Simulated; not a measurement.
# B, r2SCAN: a self-consistent calculation at fixed positions

Program: an electronic-structure code (development build), plane waves with its own PAW datasets. The system is an isolated atom, molecule or cluster in a periodic box.

## Input

Lengths are in Å, energies in eV and positions fractional. Keys for the starting density, mixing and convergence are left out.

```yaml
crystal:
  lattice:
    - [7.799837, 0.0, 0.0]
    - [0.0, 7.799837, 0.0]
    - [0.0, 0.0, 7.799837]
  atoms:
    - { symbol: B, position: [0.5, 0.5, 0.5], spin: 1.0 }
kpoints:
  mp_grid: { grid: [1, 1, 1], shift: [0.0, 0.0, 0.0] }
magnetization:
  spin_polarized: true
scf:
  occupations: { method: fermi_dirac }
hamiltonian:
  pseudopotentials: { kind: paw }
  xc: r2scan
basis:
  ecutwfc: 500
```

## Result

- Free energy: -150.3609 eV per cell, -150.3609 eV per atom (its zero depends on the PAW datasets)
- Energy extrapolated to zero smearing: -150.3597 eV per cell
- Valence electrons: 3
- k-points at the start of the run: 1 (the crystal's symmetry wasn't imposed)
- Spin: collinear
- Total spin moment of the cell: about 1.0 μB

Electrons near each atom are the smooth valence density's integral over a sphere (radii in Å: B 1.15). The spheres may overlap, only waves up to 11 Å⁻¹ are summed, and the values aren't ionic charges. The spin moments are the program's own, from other spheres that don't overlap.

| Atom | Electrons | Spin moment, μB |
|---|---|---|
| B 1 | 1.89 | 1.00 |

Long-wave Fourier components of the smooth valence density, as its integral over the cell times exp(-iG·r), in electrons:

| h k l | d, Å | Re | Im |
|---|---|---|---|
| 0 0 1 | 7.800 | -2.57 | 0.00 |
| 0 1 0 | 7.800 | -2.58 | 0.00 |
| 1 0 0 | 7.800 | -2.57 | 0.00 |
| 0 1 1 | 5.515 | 2.12 | 0.00 |
| 0 1 -1 | 5.515 | 2.33 | 0.00 |
| 1 0 1 | 5.515 | 2.33 | 0.00 |
| 1 0 -1 | 5.515 | 2.11 | 0.00 |
| 1 1 0 | 5.515 | 2.33 | 0.00 |
| 1 -1 0 | 5.515 | 2.13 | 0.00 |
| 1 1 1 | 4.503 | -2.02 | 0.00 |
| 1 1 -1 | 4.503 | -2.01 | 0.00 |
| 1 -1 1 | 4.503 | -2.02 | 0.00 |
| 1 -1 -1 | 4.503 | -1.66 | 0.00 |
| 0 0 2 | 3.900 | 1.67 | 0.00 |

This state isn't known to be the ground state.
